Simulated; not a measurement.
# Ge2Br2Sr, PBE: a self-consistent calculation at fixed positions

Program: an electronic-structure code (development build), plane waves with its own PAW datasets. The cell is a known structure type with other elements put in, at an estimated volume. It was generated, and needn't be a real material.

## Input

Lengths are in Å, energies in eV and positions fractional. Keys for the starting density, mixing and convergence are left out.

```yaml
crystal:
  lattice:
    - [0.0, 4.713736, 0.0]
    - [4.713736, 0.0, 0.0]
    - [2.356868, 2.356868, -5.746521]
  atoms:
    - { symbol: Ge, position: [0.386, 0.386, 0.228] }
    - { symbol: Ge, position: [0.614, 0.614, 0.772] }
    - { symbol: Br, position: [0.75, 0.25, 0.5] }
    - { symbol: Br, position: [0.25, 0.75, 0.5] }
    - { symbol: Sr, position: [0.0, 0.0, 0.0] }
kpoints:
  mp_grid: { grid: [4, 4, 3], shift: [0.0, 0.0, 0.0] }
magnetization:
  spin_polarized: false
scf:
  occupations: { method: cold, width: 0.0487 }
  lower_state_search: "off"
hamiltonian:
  pseudopotentials: { kind: paw }
  xc: pbe
basis:
  ecutwfc: 420
```

## Result

- Free energy: -17701.2647 eV per cell, -3540.2529 eV per atom (its zero depends on the PAW datasets)
- Energy extrapolated to zero smearing: -17701.2643 eV per cell
- Valence electrons: 52
- k-points at the start of the run: 17
- Spin: not polarised

Electrons near each atom are the smooth valence density's integral over a sphere (radii in Å: Ge 1.40, Br 1.40, Sr 1.40). The spheres may overlap, only waves up to 11 Å⁻¹ are summed, and the values aren't ionic charges.

| Atom | Electrons |
|---|---|
| Ge 1 | 12.69 |
| Ge 2 | 12.69 |
| Br 3 | 6.12 |
| Br 4 | 6.12 |
| Sr 5 | 7.93 |

Long-wave Fourier components of the smooth valence density, as its integral over the cell times exp(-iG·r), in electrons:

| h k l | d, Å | Re | Im |
|---|---|---|---|
| 0 0 1 | 5.747 | 0.17 | 0.00 |
| 0 1 0 | 4.361 | -10.9 | 0.00 |
| 0 1 1 | 4.361 | -10.9 | 0.00 |
| 1 0 0 | 4.361 | -10.9 | 0.00 |
| 1 0 1 | 4.361 | -10.9 | 0.00 |
| 1 1 1 | 3.333 | 18.6 | 0.00 |
| 1 -1 0 | 3.333 | 18.6 | 0.00 |
| 0 1 2 | 2.973 | 14.9 | 0.00 |
| 0 1 -1 | 2.973 | 14.9 | 0.00 |
| 1 0 2 | 2.973 | 14.9 | 0.00 |
| 1 0 -1 | 2.973 | 14.9 | 0.00 |
| 1 1 0 | 2.883 | 12.2 | 0.00 |
| 1 1 2 | 2.883 | 12.2 | 0.00 |
| 1 -1 1 | 2.883 | 12.3 | 0.00 |

This state isn't known to be the ground state.
